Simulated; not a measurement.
# LiHgF6, r2SCAN: a self-consistent calculation at fixed positions

Program: an electronic-structure code (development build), plane waves with its own PAW datasets. The cell is a known structure type with other elements put in, at an estimated volume. It was generated, and needn't be a real material.

## Input

Lengths are in Å, energies in eV and positions fractional. Keys for the starting density, mixing and convergence are left out.

```yaml
crystal:
  lattice:
    - [5.110589, 0.0, 0.0]
    - [-2.555295, 4.425903, 0.0]
    - [0.0, -2.950598, 4.599955]
  atoms:
    - { symbol: Li, position: [0.5, 0.0, 0.5] }
    - { symbol: Hg, position: [0.0, 0.0, 0.0] }
    - { symbol: F, position: [0.399, 0.214, 0.24] }
    - { symbol: F, position: [0.026, 0.425, 0.24] }
    - { symbol: F, position: [0.815, 0.841, 0.24] }
    - { symbol: F, position: [0.601, 0.786, 0.76] }
    - { symbol: F, position: [0.974, 0.575, 0.76] }
    - { symbol: F, position: [0.185, 0.159, 0.76] }
kpoints:
  mp_grid: { grid: [4, 5, 4], shift: [0.5, 0.0, 0.0] }
magnetization:
  spin_polarized: false
scf:
  occupations: { method: fermi_dirac, width: 0.123 }
  lower_state_search: "off"
hamiltonian:
  pseudopotentials: { kind: paw }
  xc: r2scan
basis:
  ecutwfc: 500
```

## Result

- Free energy: -18883.4193 eV per cell, -2360.4274 eV per atom (its zero depends on the PAW datasets)
- Energy extrapolated to zero smearing: -18883.2888 eV per cell
- Valence electrons: 65
- k-points at the start of the run: 40
- Spin: not polarised

Electrons near each atom are the smooth valence density's integral over a sphere (radii in Å: Li 1.40, Hg 1.40, F 0.96). The spheres may overlap, only waves up to 11 Å⁻¹ are summed, and the values aren't ionic charges.

| Atom | Electrons |
|---|---|
| Li 1 | 2.34 |
| Hg 2 | 20.05 |
| F 3 | 6.73 |
| F 4 | 6.73 |
| F 5 | 6.73 |
| F 6 | 6.73 |
| F 7 | 6.73 |
| F 8 | 6.73 |

Long-wave Fourier components of the smooth valence density, as its integral over the cell times exp(-iG·r), in electrons:

| h k l | d, Å | Re | Im |
|---|---|---|---|
| 0 0 1 | 4.600 | 15.9 | 0.00 |
| 0 1 -1 | 4.215 | 20.1 | 0.00 |
| 1 -1 0 | 4.215 | 20.1 | 0.00 |
| 1 0 0 | 4.215 | 20.1 | 0.00 |
| 1 -1 1 | 3.725 | 14.5 | 0.00 |
| 0 1 0 | 3.725 | 14.5 | 0.00 |
| 1 0 -1 | 3.725 | 14.5 | 0.00 |
| 0 1 -2 | 2.721 | 14.9 | 0.00 |
| 1 0 1 | 2.721 | 14.9 | 0.00 |
| 1 -1 -1 | 2.721 | 14.9 | 0.00 |
| 1 1 -1 | 2.555 | -0.82 | 0.00 |
| 1 -2 1 | 2.555 | -0.82 | 0.00 |
| 2 -1 0 | 2.555 | -0.82 | 0.00 |
| 1 -1 2 | 2.342 | 2.40 | 0.00 |

This state isn't known to be the ground state.
